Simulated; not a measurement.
# Al2Se8P2, a composed functional: a self-consistent calculation at fixed positions

Program: an electronic-structure code (development build), plane waves with its own PAW datasets. The cell is a known structure type with other elements put in, then strained and with its atoms displaced. It was generated, and needn't be a real material.

## Input

Lengths are in Å, energies in eV and positions fractional. Keys for the starting density, mixing and convergence are left out.

```yaml
crystal:
  lattice:
    - [5.958389, -0.001607, 0.023676]
    - [-0.001625, 6.026604, 0.009897]
    - [0.038194, 0.015796, 9.64926]
  atoms:
    - { symbol: Al, position: [0.518775, 0.981045, 0.520095] }
    - { symbol: Se, position: [0.221204, 0.274145, 0.121256] }
    - { symbol: Se, position: [0.771337, 0.72019, 0.111893] }
    - { symbol: Se, position: [0.205462, 0.75919, 0.883707] }
    - { symbol: Se, position: [0.76422, 0.272641, 0.888441] }
    - { symbol: Al, position: [0.979945, 0.999146, 0.014703] }
    - { symbol: Se, position: [0.727782, 0.741983, 0.628474] }
    - { symbol: Se, position: [0.246648, 0.164336, 0.627592] }
    - { symbol: Se, position: [0.726824, 0.174708, 0.360543] }
    - { symbol: Se, position: [0.271259, 0.8332, 0.357007] }
    - { symbol: P, position: [0.976977, 0.481147, 0.018353] }
    - { symbol: P, position: [0.993899, 0.992494, 0.485088] }
kpoints:
  mp_grid: { grid: [3, 3, 2], shift: [0.0, 0.5, 0.5] }
magnetization:
  spin_polarized: false
scf:
  occupations: { method: fermi_dirac }
  lower_state_search: "off"
hamiltonian:
  pseudopotentials: { kind: paw }
  xc:
    exchange: { pbe: { weight: 1.0, kappa: 0.568, mu: 0.2626 } }
    correlation: { pbe: { weight: 1.0, beta: 0.0422 } }
basis:
  ecutwfc: 420
```

## Result

- Free energy: -46553.5811 eV per cell, -3879.4651 eV per atom (its zero depends on the PAW datasets)
- Energy extrapolated to zero smearing: -46553.5675 eV per cell
- Valence electrons: 144
- k-points at the start of the run: 9
- Spin: not polarised

Electrons near each atom are the smooth valence density's integral over a sphere (radii in Å: Al 1.40, Se 1.40, P 1.39). The spheres may overlap, only waves up to 11 Å⁻¹ are summed, and the values aren't ionic charges.

| Atom | Electrons |
|---|---|
| Al 1 | 2.90 |
| Se 2 | 15.15 |
| Se 3 | 15.30 |
| Se 4 | 14.97 |
| Se 5 | 15.11 |
| Al 6 | 2.42 |
| Se 7 | 15.01 |
| Se 8 | 15.14 |
| Se 9 | 15.09 |
| Se 10 | 15.10 |
| P 11 | 5.14 |
| P 12 | 4.62 |

Long-wave Fourier components of the smooth valence density, as its integral over the cell times exp(-iG·r), in electrons:

| h k l | d, Å | Re | Im |
|---|---|---|---|
| 0 0 1 | 9.649 | 5.29 | -2.85 |
| 0 1 0 | 6.027 | 18.0 | 1.86 |
| 1 0 0 | 5.958 | 11.5 | 1.46 |
| 0 1 1 | 5.119 | -26.4 | -4.37 |
| 0 1 -1 | 5.104 | -21.0 | 1.81 |
| 1 0 1 | 5.088 | 13.0 | 2.71 |
| 1 0 -1 | 5.052 | 14.3 | 0.29 |
| 0 0 2 | 4.824 | 9.52 | -1.24 |
| 1 -1 0 | 4.238 | -0.67 | -10.4 |
| 1 1 0 | 4.236 | -3.57 | -11.3 |
| 1 1 1 | 3.890 | 5.61 | 5.18 |
| 1 -1 1 | 3.885 | 1.35 | 3.12 |
| 1 -1 -1 | 3.876 | -11.4 | -2.95 |
| 1 1 -1 | 3.867 | -5.04 | 4.25 |

This state isn't known to be the ground state.
